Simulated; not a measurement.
# K3Au3Ni2SnTa, r2SCAN: a self-consistent calculation at fixed positions

Program: an electronic-structure code (development build), plane waves with its own PAW datasets. The cell is a stack of two films. It was generated, and needn't be a real material.

## Input

Lengths are in Å, energies in eV and positions fractional. Keys for the starting density, mixing and convergence are left out.

```yaml
crystal:
  lattice:
    - [4.196995, 0.00894, 0.01263]
    - [-0.00894, -4.181952, -0.00651]
    - [0.044468, 0.02292, 14.770086]
  atoms:
    - { symbol: K, position: [0.579292, 0.973882, 0.071931] }
    - { symbol: K, position: [0.569145, 0.002043, 0.308065] }
    - { symbol: K, position: [0.584473, 0.977814, 0.551213] }
    - { symbol: Au, position: [0.075264, 0.458187, 0.186962] }
    - { symbol: Au, position: [0.051666, 0.495655, 0.436011] }
    - { symbol: Au, position: [0.069632, 0.470168, 0.674203] }
    - { symbol: Ni, position: [0.474774, 0.807885, 0.791002] }
    - { symbol: Ni, position: [0.9763, 0.267075, 0.795236] }
    - { symbol: Sn, position: [0.008155, 0.815568, 0.906607] }
    - { symbol: Ta, position: [0.495312, 0.322065, 0.907165] }
kpoints:
  mp_grid: { grid: [4, 4, 2], shift: [0.0, 0.0, 0.5] }
magnetization:
  spin_polarized: false
scf:
  occupations: { method: cold, width: 0.0533 }
  lower_state_search: "off"
hamiltonian:
  pseudopotentials: { kind: paw }
  xc: r2scan
basis:
  ecutwfc: 500
```

## Result

- Free energy: -71787.7069 eV per cell, -7178.7707 eV per atom (its zero depends on the PAW datasets)
- Energy extrapolated to zero smearing: -71787.7048 eV per cell
- Valence electrons: 147
- k-points at the start of the run: 16
- Spin: not polarised

Electrons near each atom are the smooth valence density's integral over a sphere (radii in Å: K 1.40, Au 1.40, Ni 1.38, Sn 1.40, Ta 1.40). The spheres may overlap, only waves up to 11 Å⁻¹ are summed, and the values aren't ionic charges.

| Atom | Electrons |
|---|---|
| K 1 | 7.94 |
| K 2 | 7.83 |
| K 3 | 7.84 |
| Au 4 | 17.80 |
| Au 5 | 17.78 |
| Au 6 | 18.13 |
| Ni 7 | 17.43 |
| Ni 8 | 18.37 |
| Sn 9 | 12.50 |
| Ta 10 | 11.05 |

Long-wave Fourier components of the smooth valence density, as its integral over the cell times exp(-iG·r), in electrons:

| h k l | d, Å | Re | Im |
|---|---|---|---|
| 0 0 1 | 14.770 | 9.34 | 31.6 |
| 0 0 2 | 7.385 | -24.9 | 20.0 |
| 0 0 3 | 4.923 | -28.3 | -10.5 |
| 1 0 0 | 4.197 | 25.3 | -9.69 |
| 0 1 0 | 4.182 | -20.5 | -4.60 |
| 1 0 1 | 4.043 | -9.00 | 3.58 |
| 1 0 -1 | 4.031 | -10.6 | 1.64 |
| 0 1 -1 | 4.027 | 14.2 | -2.36 |
| 0 1 1 | 4.021 | 11.9 | 4.33 |
| 0 0 4 | 3.692 | -2.85 | 9.68 |
| 1 0 2 | 3.658 | -12.0 | 3.08 |
| 0 1 -2 | 3.644 | 11.7 | -2.33 |
| 1 0 -2 | 3.639 | -5.89 | 10.6 |
| 0 1 2 | 3.634 | 4.85 | 14.5 |

This state isn't known to be the ground state.
